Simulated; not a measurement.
# Ge3LaV, a composed functional: a self-consistent calculation at fixed positions

Program: an electronic-structure code (development build), plane waves with its own PAW datasets. The cell is a known structure type with other elements put in, at an estimated volume. It was generated, and needn't be a real material.

## Input

Lengths are in Å, energies in eV and positions fractional. Keys for the starting density, mixing and convergence are left out.

```yaml
crystal:
  lattice:
    - [0.0, 4.386787, 0.0]
    - [4.386787, 0.0, 0.0]
    - [2.193393, 2.193393, -4.976018]
  atoms:
    - { symbol: Ge, position: [0.7702, 0.7702, 0.4596], spin: 0.0 }
    - { symbol: La, position: [0.3361, 0.3361, 0.3278], spin: 0.0 }
    - { symbol: Ge, position: [0.6008, 0.1008, 0.7984], spin: 0.0 }
    - { symbol: Ge, position: [0.1008, 0.6008, 0.7984], spin: 0.0 }
    - { symbol: V, position: [0.0, 0.0, 0.0], spin: 2.0 }
kpoints:
  mp_grid: { grid: [5, 5, 4], shift: [0, 0, 0] }
magnetization:
  spin_polarized: true
scf:
  occupations: { method: cold, width: 0.2453 }
hamiltonian:
  pseudopotentials: { kind: paw }
  xc: { preset: r2scan0, exx: 0.165 }
basis:
  ecutwfc: 500
```

## Result

- Free energy: -22088.6835 eV per cell, -4417.7367 eV per atom (its zero depends on the PAW datasets)
- Energy extrapolated to zero smearing: -22088.6890 eV per cell
- Valence electrons: 66
- k-points at the start of the run: 33
- Spin: collinear
- Total spin moment of the cell: about 2.5 μB

Electrons near each atom are the smooth valence density's integral over a sphere (radii in Å: Ge 1.40, La 1.40, V 1.40). The spheres may overlap, only waves up to 11 Å⁻¹ are summed, and the values aren't ionic charges. The spin moments are the program's own, from other spheres that don't overlap.

| Atom | Electrons | Spin moment, μB |
|---|---|---|
| Ge 1 | 13.11 | 0.02 |
| La 2 | 8.29 | 0.00 |
| Ge 3 | 13.13 | -0.02 |
| Ge 4 | 13.13 | -0.02 |
| V 5 | 12.57 | 1.86 |

Long-wave Fourier components of the smooth valence density, as its integral over the cell times exp(-iG·r), in electrons:

| h k l | d, Å | Re | Im |
|---|---|---|---|
| 0 0 1 | 4.976 | 3.02 | 13.4 |
| 0 1 0 | 4.014 | 8.42 | 5.94 |
| 0 1 1 | 4.014 | 8.42 | -5.94 |
| 1 0 0 | 4.014 | 8.42 | 5.94 |
| 1 0 1 | 4.014 | 8.42 | -5.94 |
| 1 1 1 | 3.102 | 2.81 | 0.00 |
| 1 -1 0 | 3.102 | 2.81 | 0.00 |
| 0 1 -1 | 2.646 | 7.25 | -8.50 |
| 1 0 -1 | 2.646 | 7.25 | -8.50 |
| 0 1 2 | 2.646 | 7.25 | 8.50 |
| 1 0 2 | 2.646 | 7.25 | 8.50 |
| 1 1 0 | 2.632 | -7.90 | 22.0 |
| 1 1 2 | 2.632 | -7.90 | -22.0 |
| 1 -1 1 | 2.632 | -7.90 | -22.0 |

This state isn't known to be the ground state.
